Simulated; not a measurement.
# Sb4Ce4Te4, a composed functional: a self-consistent calculation at fixed positions

Program: an electronic-structure code (development build), plane waves with its own PAW datasets. The cell is strained, with displaced atoms. It was generated, and needn't be a real material.

## Input

Lengths are in Å, energies in eV and positions fractional. Keys for the starting density, mixing and convergence are left out.

```yaml
crystal:
  lattice:
    - [18.765535, -0.123502, 0.025529]
    - [-0.028229, 4.260824, 0.021496]
    - [0.005854, 0.021565, 4.194471]
  atoms:
    - { symbol: Sb, position: [0.491646, 0.769905, 0.221812] }
    - { symbol: Sb, position: [0.993563, 0.23814, 0.734873] }
    - { symbol: Sb, position: [0.992755, 0.731506, 0.308844] }
    - { symbol: Sb, position: [0.506715, 0.194647, 0.725803] }
    - { symbol: Ce, position: [0.358223, 0.26723, 0.277667] }
    - { symbol: Ce, position: [0.139717, 0.703609, 0.767146] }
    - { symbol: Ce, position: [0.862613, 0.293708, 0.248067] }
    - { symbol: Ce, position: [0.636871, 0.777797, 0.731781] }
    - { symbol: Te, position: [0.183101, 0.289373, 0.258751] }
    - { symbol: Te, position: [0.309313, 0.734323, 0.767564] }
    - { symbol: Te, position: [0.690212, 0.196563, 0.300003] }
    - { symbol: Te, position: [0.820626, 0.765711, 0.719783] }
kpoints:
  mp_grid: { grid: [1, 4, 4], shift: [0.5, 0.0, 0.5] }
magnetization:
  spin_polarized: false
scf:
  occupations: { method: cold, width: 0.1009 }
  lower_state_search: "off"
hamiltonian:
  pseudopotentials: { kind: paw }
  xc: { exchange: pbe, correlation: lda }
basis:
  ecutwfc: 420
```

## Result

- Free energy: -80902.8671 eV per cell, -6741.9056 eV per atom (its zero depends on the PAW datasets)
- Energy extrapolated to zero smearing: -80902.8398 eV per cell
- Valence electrons: 172
- k-points at the start of the run: 8
- Spin: not polarised

Electrons near each atom are the smooth valence density's integral over a sphere (radii in Å: Sb 1.40, Ce 1.40, Te 1.40). The spheres may overlap, only waves up to 11 Å⁻¹ are summed, and the values aren't ionic charges.

| Atom | Electrons |
|---|---|
| Sb 1 | 13.29 |
| Sb 2 | 13.30 |
| Sb 3 | 13.30 |
| Sb 4 | 13.30 |
| Ce 5 | 9.38 |
| Ce 6 | 9.43 |
| Ce 7 | 9.45 |
| Ce 8 | 9.45 |
| Te 9 | 14.39 |
| Te 10 | 14.35 |
| Te 11 | 14.39 |
| Te 12 | 14.35 |

Long-wave Fourier components of the smooth valence density, as the integral over the cell of the density times exp(-iG·r), in electrons:

| h k l | d, Å | Re | Im |
|---|---|---|---|
| 1 0 0 | 18.764 | 1.78 | 0.61 |
| 2 0 0 | 9.382 | 7.03 | 3.04 |
| 3 0 0 | 6.255 | -1.54 | 5.13 |
| 4 0 0 | 4.691 | 14.8 | 4.22 |
| 0 1 0 | 4.260 | 2.21 | 1.34 |
| 0 0 1 | 4.194 | -11.3 | 1.07 |
| 1 -1 0 | 4.167 | -11.1 | 10.9 |
| 1 1 0 | 4.143 | -9.34 | 9.50 |
| 1 0 1 | 4.096 | -4.64 | -6.30 |
| 1 0 -1 | 4.091 | -3.01 | -6.94 |
| 2 -1 0 | 3.899 | 13.6 | -2.79 |
| 2 1 0 | 3.860 | -4.96 | -1.94 |
| 2 0 1 | 3.833 | -5.87 | 2.03 |
| 2 0 -1 | 3.825 | 4.04 | -0.03 |

This state isn't known to be the ground state. Spin polarisation was switched off, and a magnetic state may lie much lower.
